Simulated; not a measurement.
# Cs4Lu4Cd4Te11, r2SCAN: a self-consistent calculation at fixed positions

Program: an electronic-structure code (development build), plane waves with its own PAW datasets. The cell is a crystal's, with a point defect. It was generated, and needn't be a real material.

## Input

Lengths are in Å, energies in eV and positions fractional. Keys for the starting density, mixing and convergence are left out.

```yaml
crystal:
  lattice:
    - [8.964825, -0.031271, 0.125688]
    - [2.270832, -8.46921, -0.008257]
    - [-0.165057, -0.055, -11.635073]
  atoms:
    - { symbol: Cs, position: [0.385191, 0.490313, 0.234849] }
    - { symbol: Cs, position: [0.869598, 0.529197, 0.233085] }
    - { symbol: Cs, position: [0.135103, 0.486085, 0.76514] }
    - { symbol: Cs, position: [0.612389, 0.478882, 0.769568] }
    - { symbol: Lu, position: [0.02834, 0.984471, 0.48742] }
    - { symbol: Lu, position: [0.503197, 0.026388, 0.481772] }
    - { symbol: Lu, position: [0.988226, 0.980986, 0.01229] }
    - { symbol: Lu, position: [0.472295, 0.01958, 0.994212] }
    - { symbol: Cd, position: [0.219642, 0.074952, 0.230434] }
    - { symbol: Cd, position: [0.725489, 0.090007, 0.256607] }
    - { symbol: Cd, position: [0.289359, 0.911502, 0.757038] }
    - { symbol: Cd, position: [0.801553, 0.918371, 0.723075] }
    - { symbol: Te, position: [0.210546, 0.239003, 0.47014] }
    - { symbol: Te, position: [0.671174, 0.235838, 0.44829] }
    - { symbol: Te, position: [0.286396, 0.792071, 0.955631] }
    - { symbol: Te, position: [0.293146, 0.758557, 0.538485] }
    - { symbol: Te, position: [0.817725, 0.76708, 0.523385] }
    - { symbol: Te, position: [0.171626, 0.245163, 0.050089] }
    - { symbol: Te, position: [0.687827, 0.262655, 0.025254] }
    - { symbol: Te, position: [0.031507, 0.862272, 0.240815] }
    - { symbol: Te, position: [0.570316, 0.856721, 0.241099] }
    - { symbol: Te, position: [0.482679, 0.098476, 0.766434] }
    - { symbol: Te, position: [0.976584, 0.117163, 0.753717] }
kpoints:
  mp_grid: { grid: [2, 2, 2], shift: [0.5, 0.0, 0.5] }
magnetization:
  spin_polarized: false
scf:
  occupations: { method: fermi_dirac, width: 0.0185 }
  lower_state_search: "off"
hamiltonian:
  pseudopotentials: { kind: paw }
  xc: r2scan
basis:
  ecutwfc: 500
```

## Result

- Free energy: -191756.8807 eV per cell, -8337.2557 eV per atom (its zero depends on the PAW datasets)
- Energy extrapolated to zero smearing: -191756.8807 eV per cell
- Valence electrons: 392
- k-points at the start of the run: 4
- Spin: not polarised

Electrons near each atom are the smooth valence density's integral over a sphere (radii in Å: Cs 1.40, Lu 1.40, Cd 1.40, Te 1.40). The spheres may overlap, only waves up to 11 Å⁻¹ are summed, and the values aren't ionic charges.

| Atom | Electrons |
|---|---|
| Cs 1 | 6.69 |
| Cs 2 | 6.70 |
| Cs 3 | 6.68 |
| Cs 4 | 6.68 |
| Lu 5 | 22.78 |
| Lu 6 | 22.82 |
| Lu 7 | 22.75 |
| Lu 8 | 22.78 |
| Cd 9 | 18.76 |
| Cd 10 | 18.80 |
| Cd 11 | 18.87 |
| Cd 12 | 18.79 |
| Te 13 | 14.20 |
| Te 14 | 14.32 |
| Te 15 | 14.35 |
| Te 16 | 14.24 |
| Te 17 | 14.22 |
| Te 18 | 14.28 |
| Te 19 | 14.16 |
| Te 20 | 14.28 |
| Te 21 | 14.20 |
| Te 22 | 14.30 |
| Te 23 | 14.23 |

Long-wave Fourier components of the smooth valence density, as its integral over the cell times exp(-iG·r), in electrons:

| h k l | d, Å | Re | Im |
|---|---|---|---|
| 0 0 1 | 11.631 | -8.83 | -10.5 |
| 1 0 0 | 8.648 | -1.45 | -18.4 |
| 0 1 0 | 8.461 | 178 | -12.7 |
| 1 1 0 | 7.042 | 15.6 | 5.40 |
| 1 0 -1 | 7.041 | -12.2 | -12.3 |
| 0 1 1 | 6.873 | -19.8 | -15.6 |
| 1 0 1 | 6.843 | 6.98 | -17.9 |
| 0 1 -1 | 6.811 | 15.2 | -14.4 |
| 1 1 -1 | 6.068 | 7.76 | -24.9 |
| 1 1 1 | 5.981 | 17.3 | -13.6 |
| 0 0 2 | 5.816 | 23.4 | -1.94 |
| 1 -1 0 | 5.383 | -8.69 | -20.4 |
| 1 -1 -1 | 4.931 | -11.0 | 10.6 |
| 1 0 -2 | 4.894 | -5.69 | -0.77 |

This state isn't known to be the ground state.
